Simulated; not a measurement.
# Cs2Ag6S4, r2SCAN: a self-consistent calculation at fixed positions

Program: an electronic-structure code (development build), plane waves with its own PAW datasets. The cell is a known structure type with other elements put in, then strained and with its atoms displaced. It was generated, and needn't be a real material.

## Input

Lengths are in Å, energies in eV and positions fractional. Keys for the starting density, mixing and convergence are left out.

```yaml
crystal:
  lattice:
    - [0.007128, 4.222594, 0.008547]
    - [8.118279, -2.09786, -0.007032]
    - [3.39607, -0.010548, -8.036577]
  atoms:
    - { symbol: Cs, position: [0.135321, 0.261753, 0.970594] }
    - { symbol: Cs, position: [0.862693, 0.723736, 0.033528] }
    - { symbol: Ag, position: [0.580641, 0.17791, 0.366883] }
    - { symbol: Ag, position: [0.377931, 0.82271, 0.64516] }
    - { symbol: S, position: [0.515081, 0.029813, 0.770272] }
    - { symbol: S, position: [0.468673, 0.937407, 0.244104] }
    - { symbol: Ag, position: [0.055127, 0.114246, 0.611789] }
    - { symbol: Ag, position: [0.956195, 0.888643, 0.396456] }
    - { symbol: S, position: [0.157809, 0.377921, 0.316745] }
    - { symbol: S, position: [0.794516, 0.611315, 0.681605] }
    - { symbol: Ag, position: [0.675811, 0.376962, 0.567566] }
    - { symbol: Ag, position: [0.293377, 0.635183, 0.422429] }
kpoints:
  mp_grid: { grid: [5, 3, 3], shift: [0.0, 0.5, 0.5] }
magnetization:
  spin_polarized: false
scf:
  occupations: { method: fermi_dirac, width: 0.0157 }
  lower_state_search: "off"
hamiltonian:
  pseudopotentials: { kind: paw }
  xc: r2scan
basis:
  ecutwfc: 500
```

## Result

- Free energy: -60624.3030 eV per cell, -5052.0252 eV per atom (its zero depends on the PAW datasets)
- Energy extrapolated to zero smearing: -60624.3030 eV per cell
- Valence electrons: 156
- k-points at the start of the run: 23
- Spin: not polarised

Electrons near each atom are the smooth valence density's integral over a sphere (radii in Å: Cs 1.40, Ag 1.40, S 1.32). The spheres may overlap, only waves up to 11 Å⁻¹ are summed, and the values aren't ionic charges.

| Atom | Electrons |
|---|---|
| Cs 1 | 6.69 |
| Cs 2 | 6.70 |
| Ag 3 | 18.12 |
| Ag 4 | 18.18 |
| S 5 | 5.47 |
| S 6 | 5.50 |
| Ag 7 | 18.18 |
| Ag 8 | 18.22 |
| S 9 | 5.31 |
| S 10 | 5.33 |
| Ag 11 | 18.08 |
| Ag 12 | 18.16 |

Long-wave Fourier components of the smooth valence density, as the integral over the cell of the density times exp(-iG·r), in electrons:

| h k l | d, Å | Re | Im |
|---|---|---|---|
| 0 0 1 | 8.035 | -71.4 | 0.33 |
| 0 1 0 | 7.480 | 18.5 | 1.38 |
| 0 1 1 | 7.002 | -5.81 | 1.49 |
| 0 1 -1 | 4.646 | -6.40 | -0.93 |
| 0 1 2 | 4.307 | -16.7 | -1.47 |
| 1 0 0 | 4.069 | -4.45 | -5.07 |
| 1 -1 0 | 4.059 | -10.5 | -5.58 |
| 0 2 1 | 4.047 | -1.12 | 0.67 |
| 0 0 2 | 4.018 | 15.1 | 1.63 |
| 1 -1 -1 | 3.794 | 10.3 | 3.55 |
| 1 0 1 | 3.789 | 7.62 | 2.07 |
| 0 2 0 | 3.740 | -16.3 | 0.62 |
| 0 2 2 | 3.501 | 1.89 | -1.92 |
| 1 0 -1 | 3.489 | 4.62 | 2.61 |

This state isn't known to be the ground state.
